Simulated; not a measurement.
# Mn4Sn2, PBE: a self-consistent calculation at fixed positions

Program: an electronic-structure code (development build), plane waves with its own PAW datasets. The cell is disordered. It was generated, and needn't be a real material.

## Input

Lengths are in Å, energies in eV and positions fractional. Keys for the starting density, mixing and convergence are left out.

```yaml
crystal:
  lattice:
    - [5.22151, -0.469937, 0.853886]
    - [0.073647, 4.253234, -0.216757]
    - [0.152895, -0.706914, 4.175612]
  atoms:
    - { symbol: Mn, position: [0.784287, 0.903463, 0.344104] }
    - { symbol: Mn, position: [0.92813, 0.162038, 0.858372] }
    - { symbol: Mn, position: [0.054159, 0.435095, 0.378013] }
    - { symbol: Mn, position: [0.667841, 0.613652, 0.81449] }
    - { symbol: Sn, position: [0.313287, 0.983575, 0.421386] }
    - { symbol: Sn, position: [0.195582, 0.696313, 0.893152] }
kpoints:
  mp_grid: { grid: [4, 4, 5], shift: [0.5, 0.0, 0.5] }
magnetization:
  spin_polarized: false
scf:
  occupations: { method: cold, width: 0.0314 }
  lower_state_search: "off"
hamiltonian:
  pseudopotentials: { kind: paw }
  xc: pbe
basis:
  ecutwfc: 420
```

## Result

- Free energy: -27637.0734 eV per cell, -4606.1789 eV per atom (its zero depends on the PAW datasets)
- Energy extrapolated to zero smearing: -27637.0724 eV per cell
- Valence electrons: 88
- k-points at the start of the run: 40
- Spin: not polarised

Electrons near each atom are the smooth valence density's integral over a sphere (radii in Å: Mn 1.40, Sn 1.40). The spheres may overlap, only waves up to 11 Å⁻¹ are summed, and the values aren't ionic charges.

| Atom | Electrons |
|---|---|
| Mn 1 | 14.83 |
| Mn 2 | 14.99 |
| Mn 3 | 15.10 |
| Mn 4 | 14.61 |
| Sn 5 | 12.83 |
| Sn 6 | 13.01 |

Long-wave Fourier components of the smooth valence density, as its integral over the cell times exp(-iG·r), in electrons:

| h k l | d, Å | Re | Im |
|---|---|---|---|
| 1 0 0 | 5.191 | 19.9 | 4.42 |
| 0 1 0 | 4.156 | 2.78 | 10.4 |
| 0 0 1 | 4.057 | -4.10 | 3.55 |
| 1 0 1 | 3.554 | -4.26 | 1.26 |
| 1 -1 0 | 3.303 | -1.61 | 14.6 |
| 0 1 -1 | 3.255 | -5.36 | 11.8 |
| 1 1 0 | 3.189 | -3.85 | -9.96 |
| 1 -1 1 | 3.022 | 5.41 | 7.98 |
| 1 0 -1 | 2.929 | 4.96 | 6.62 |
| 0 1 1 | 2.645 | -7.39 | -6.25 |
| 2 0 0 | 2.596 | -10.7 | -2.11 |
| 1 1 -1 | 2.552 | 5.78 | -19.8 |
| 1 1 1 | 2.464 | 31.1 | 15.8 |
| 2 0 1 | 2.413 | 6.78 | -3.08 |

This state isn't known to be the ground state.
